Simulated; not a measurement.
# ReOI2, r2SCAN: a self-consistent calculation at fixed positions

Program: an electronic-structure code (development build), plane waves with its own PAW datasets. The system is an isolated atom, molecule or cluster in a periodic box.

## Input

Lengths are in Å, energies in eV and positions fractional. Keys for the starting density, mixing and convergence are left out.

```yaml
crystal:
  lattice:
    - [13.23345, 0.0, 0.0]
    - [0.0, 11.246877, 0.0]
    - [0.0, 0.0, 13.026872]
  atoms:
    - { symbol: Re, position: [0.431511082, 0.564497589, 0.422056151] }
    - { symbol: O, position: [0.363602658, 0.427826999, 0.369368617] }
    - { symbol: I, position: [0.636397342, 0.518396809, 0.421135354] }
    - { symbol: I, position: [0.37301321, 0.572173001, 0.630631383] }
kpoints:
  mp_grid: { grid: [1, 1, 1], shift: [0.0, 0.0, 0.0] }
magnetization:
  spin_polarized: false
scf:
  occupations: { method: cold, width: 0.0357 }
  lower_state_search: "off"
hamiltonian:
  pseudopotentials: { kind: paw }
  xc: r2scan
basis:
  ecutwfc: 500
```

## Result

- Free energy: -26499.5167 eV per cell, -6624.8792 eV per atom (its zero depends on the PAW datasets)
- Energy extrapolated to zero smearing: -26499.5128 eV per cell
- Valence electrons: 55
- k-points at the start of the run: 1
- Spin: not polarised

Electrons near each atom are the smooth valence density's integral over a sphere (radii in Å: Re 1.40, O 0.95, I 1.40). The spheres may overlap, only waves up to 11 Å⁻¹ are summed, and the values aren't ionic charges.

| Atom | Electrons |
|---|---|
| Re 1 | 13.28 |
| O 2 | 5.44 |
| I 3 | 15.02 |
| I 4 | 15.00 |

Long-wave Fourier components of the smooth valence density, as its integral over the cell times exp(-iG·r), in electrons:

| h k l | d, Å | Re | Im |
|---|---|---|---|
| 1 0 0 | 13.233 | -39.2 | -9.86 |
| 0 0 1 | 13.027 | -42.4 | -6.87 |
| 0 1 0 | 11.247 | -49.1 | 11.8 |
| 1 0 1 | 9.284 | 38.5 | 10.8 |
| 1 0 -1 | 9.284 | 22.4 | -0.16 |
| 1 1 0 | 8.570 | 38.8 | -1.58 |
| 1 -1 0 | 8.570 | 31.2 | 16.6 |
| 0 1 1 | 8.513 | 34.4 | -2.40 |
| 0 1 -1 | 8.513 | 41.7 | -16.0 |
| 1 1 1 | 7.160 | -35.4 | 2.62 |
| 1 1 -1 | 7.160 | -24.5 | 4.14 |
| 1 -1 1 | 7.160 | -33.9 | -20.8 |
| 1 -1 -1 | 7.160 | -15.3 | -0.99 |
| 2 0 0 | 6.617 | 5.02 | 15.4 |

This state isn't known to be the ground state.
